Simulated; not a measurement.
# I2O2Br2, PBE: a self-consistent calculation at fixed positions

Program: an electronic-structure code (development build), plane waves with its own PAW datasets. The cell matches entry 9009193 of the Crystallography Open Database, at 1.025 times its volume per atom.

## Input

Lengths are in Å, energies in eV and positions fractional. Keys for the starting density, mixing and convergence are left out.

```yaml
crystal:
  lattice:
    - [4.082045, 0.0, 0.0]
    - [0.0, 3.64047, 0.0]
    - [0.0, 0.0, 8.719587]
  atoms:
    - { symbol: I, position: [0.0, 0.5, 0.113] }
    - { symbol: I, position: [0.5, 0.0, 0.887] }
    - { symbol: O, position: [0.0, 0.0, 0.98] }
    - { symbol: O, position: [0.5, 0.5, 0.02] }
    - { symbol: Br, position: [0.0, 0.0, 0.336] }
    - { symbol: Br, position: [0.5, 0.5, 0.664] }
kpoints:
  mp_grid: { grid: [5, 5, 2], shift: [0.0, 0.0, 0.0] }
magnetization:
  spin_polarized: false
scf:
  occupations: { method: fermi_dirac }
  lower_state_search: "off"
hamiltonian:
  pseudopotentials: { kind: paw }
  xc: pbe
basis:
  ecutwfc: 420
```

## Result

- Free energy: -21716.5724 eV per cell, -3619.4287 eV per atom (its zero depends on the PAW datasets)
- Energy extrapolated to zero smearing: -21716.5112 eV per cell
- Valence electrons: 60
- k-points at the start of the run: 18
- Spin: not polarised

Electrons near each atom are the smooth valence density's integral over a sphere (radii in Å: I 1.40, O 0.95, Br 1.40). The spheres may overlap, only waves up to 11 Å⁻¹ are summed, and the values aren't ionic charges.

| Atom | Electrons |
|---|---|
| I 1 | 15.22 |
| I 2 | 15.22 |
| O 3 | 5.71 |
| O 4 | 5.71 |
| Br 5 | 6.11 |
| Br 6 | 6.11 |

Long-wave Fourier components of the smooth valence density, as its integral over the cell times exp(-iG·r), in electrons:

| h k l | d, Å | Re | Im |
|---|---|---|---|
| 0 0 1 | 8.720 | 28.7 | 0.00 |
| 0 0 2 | 4.360 | 9.49 | 0.00 |
| 1 0 1 | 3.697 | 0.00 | -20.5 |
| 1 0 -1 | 3.697 | 0.00 | 20.5 |
| 0 1 1 | 3.359 | 0.00 | 9.50 |
| 0 1 -1 | 3.359 | 0.00 | -9.50 |
| 1 0 2 | 2.980 | 0.00 | -12.5 |
| 1 0 -2 | 2.980 | 0.00 | 12.5 |
| 0 0 3 | 2.906 | 3.10 | 0.00 |
| 0 1 2 | 2.794 | 0.00 | 25.1 |
| 0 1 -2 | 2.794 | 0.00 | -25.1 |
| 1 1 0 | 2.717 | -5.52 | 0.00 |
| 1 -1 0 | 2.717 | -5.52 | 0.00 |
| 1 1 1 | 2.594 | -7.50 | 0.00 |

This state isn't known to be the ground state.
